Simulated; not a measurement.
# C2SNH7, PBEsol: a self-consistent calculation at fixed positions

Program: an electronic-structure code (development build), plane waves with its own PAW datasets. The system is an isolated atom, molecule or cluster in a periodic box.

## Input

Lengths are in Å, energies in eV and positions fractional. Keys for the starting density, mixing and convergence are left out.

```yaml
crystal:
  lattice:
    - [13.79398, 0.0, 0.0]
    - [0.0, 14.773559, 0.0]
    - [0.0, 0.0, 14.838355]
  atoms:
    - { symbol: C, position: [0.472136483, 0.586437429, 0.411954547] }
    - { symbol: S, position: [0.39638345, 0.537491339, 0.501340437] }
    - { symbol: "N", position: [0.493957128, 0.502012819, 0.576654153] }
    - { symbol: C, position: [0.537335685, 0.426184825, 0.534362505] }
    - { symbol: H, position: [0.499885492, 0.526310648, 0.368484611] }
    - { symbol: H, position: [0.540398964, 0.619092104, 0.441839108] }
    - { symbol: H, position: [0.434502097, 0.629899219, 0.378266128] }
    - { symbol: H, position: [0.454937957, 0.481415436, 0.631515389] }
    - { symbol: H, position: [0.483874043, 0.370100781, 0.522228733] }
    - { symbol: H, position: [0.60361655, 0.405078296, 0.575612351] }
    - { symbol: H, position: [0.56891198, 0.444863598, 0.465555723] }
kpoints:
  mp_grid: { grid: [1, 1, 1], shift: [0.0, 0.0, 0.0] }
magnetization:
  spin_polarized: false
scf:
  occupations: { method: fermi_dirac }
  lower_state_search: "off"
hamiltonian:
  pseudopotentials: { kind: paw }
  xc: pbesol
basis:
  ecutwfc: 420
```

## Result

- Free energy: -1866.3090 eV per cell, -169.6645 eV per atom (its zero depends on the PAW datasets)
- Energy extrapolated to zero smearing: -1866.3090 eV per cell
- Valence electrons: 26
- k-points at the start of the run: 1
- Spin: not polarised

Electrons near each atom are the smooth valence density's integral over a sphere (radii in Å: C 1.06, S 1.32, N 1.02, H 0.66). The spheres may overlap, only waves up to 11 Å⁻¹ are summed, and the values aren't ionic charges.

| Atom | Electrons |
|---|---|
| C 1 | 4.48 |
| S 2 | 5.60 |
| N 3 | 5.33 |
| C 4 | 4.66 |
| H 5 | 0.79 |
| H 6 | 0.79 |
| H 7 | 1.04 |
| H 8 | 0.95 |
| H 9 | 0.84 |
| H 10 | 0.81 |
| H 11 | 0.82 |

Long-wave Fourier components of the smooth valence density, as its integral over the cell times exp(-iG·r), in electrons:

| h k l | d, Å | Re | Im |
|---|---|---|---|
| 0 0 1 | 14.838 | -23.1 | 0.49 |
| 0 1 0 | 14.774 | -23.1 | 1.58 |
| 1 0 0 | 13.794 | -23.5 | -3.01 |
| 0 1 1 | 10.469 | 23.0 | -1.93 |
| 0 1 -1 | 10.469 | 18.1 | -0.21 |
| 1 0 1 | 10.103 | 20.2 | 2.27 |
| 1 0 -1 | 10.103 | 21.4 | 3.17 |
| 1 1 0 | 10.082 | 22.9 | 1.50 |
| 1 -1 0 | 10.082 | 18.9 | 4.16 |
| 1 1 1 | 8.339 | -22.1 | -1.02 |
| 1 1 -1 | 8.339 | -18.4 | -2.43 |
| 1 -1 1 | 8.339 | -13.9 | -2.52 |
| 1 -1 -1 | 8.339 | -19.4 | -4.33 |
| 0 0 2 | 7.419 | 15.8 | -1.35 |

This state isn't known to be the ground state.
